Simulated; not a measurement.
# F2, PBE: a self-consistent calculation at fixed positions

Program: an electronic-structure code (development build), plane waves with its own PAW datasets. The system is an isolated atom, molecule or cluster in a periodic box.

## Input

Lengths are in Å, energies in eV and positions fractional. Keys for the starting density, mixing and convergence are left out.

```yaml
crystal:
  lattice:
    - [9.687275, 0.0, 0.0]
    - [0.0, 7.628403, 0.0]
    - [0.0, 0.0, 8.872221]
  atoms:
    - { symbol: F, position: [0.819385, 0.55836, 0.402209] }
    - { symbol: F, position: [0.935671, 0.514949, 0.393117] }
kpoints:
  mp_grid: { grid: [1, 1, 1], shift: [0.0, 0.0, 0.0] }
magnetization:
  spin_polarized: false
scf:
  occupations: { method: fermi_dirac }
  lower_state_search: "off"
hamiltonian:
  pseudopotentials: { kind: paw }
  xc: pbe
basis:
  ecutwfc: 420
```

## Result

- Free energy: -1609.5482 eV per cell, -804.7741 eV per atom (its zero depends on the PAW datasets)
- Energy extrapolated to zero smearing: -1609.5482 eV per cell
- Valence electrons: 14
- k-points at the start of the run: 1
- Spin: not polarised

Electrons near each atom are the smooth valence density's integral over a sphere (radii in Å: F 0.96). The spheres may overlap, only waves up to 11 Å⁻¹ are summed, and the values aren't ionic charges.

| Atom | Electrons |
|---|---|
| F 1 | 7.26 |
| F 2 | 7.26 |

Long-wave Fourier components of the smooth valence density, as its integral over the cell times exp(-iG·r), in electrons:

| h k l | d, Å | Re | Im |
|---|---|---|---|
| 1 0 0 | 9.687 | 9.12 | 8.84 |
| 0 0 1 | 8.872 | -10.8 | -8.10 |
| 0 1 0 | 7.628 | -12.9 | 3.02 |
| 1 0 1 | 6.543 | -1.95 | -12.2 |
| 1 0 -1 | 6.543 | -12.0 | -1.53 |
| 1 1 0 | 5.993 | -10.8 | -6.49 |
| 1 -1 0 | 5.993 | -6.15 | -9.57 |
| 0 1 1 | 5.784 | 11.7 | 5.10 |
| 0 1 -1 | 5.784 | 8.24 | -9.83 |
| 1 1 1 | 4.966 | 4.66 | 11.4 |
| 1 1 -1 | 4.966 | 12.1 | -1.26 |
| 1 -1 1 | 4.966 | -0.80 | 11.1 |
| 1 -1 -1 | 4.966 | 10.1 | 3.78 |
| 2 0 0 | 4.844 | 0.29 | 9.26 |

This state isn't known to be the ground state.
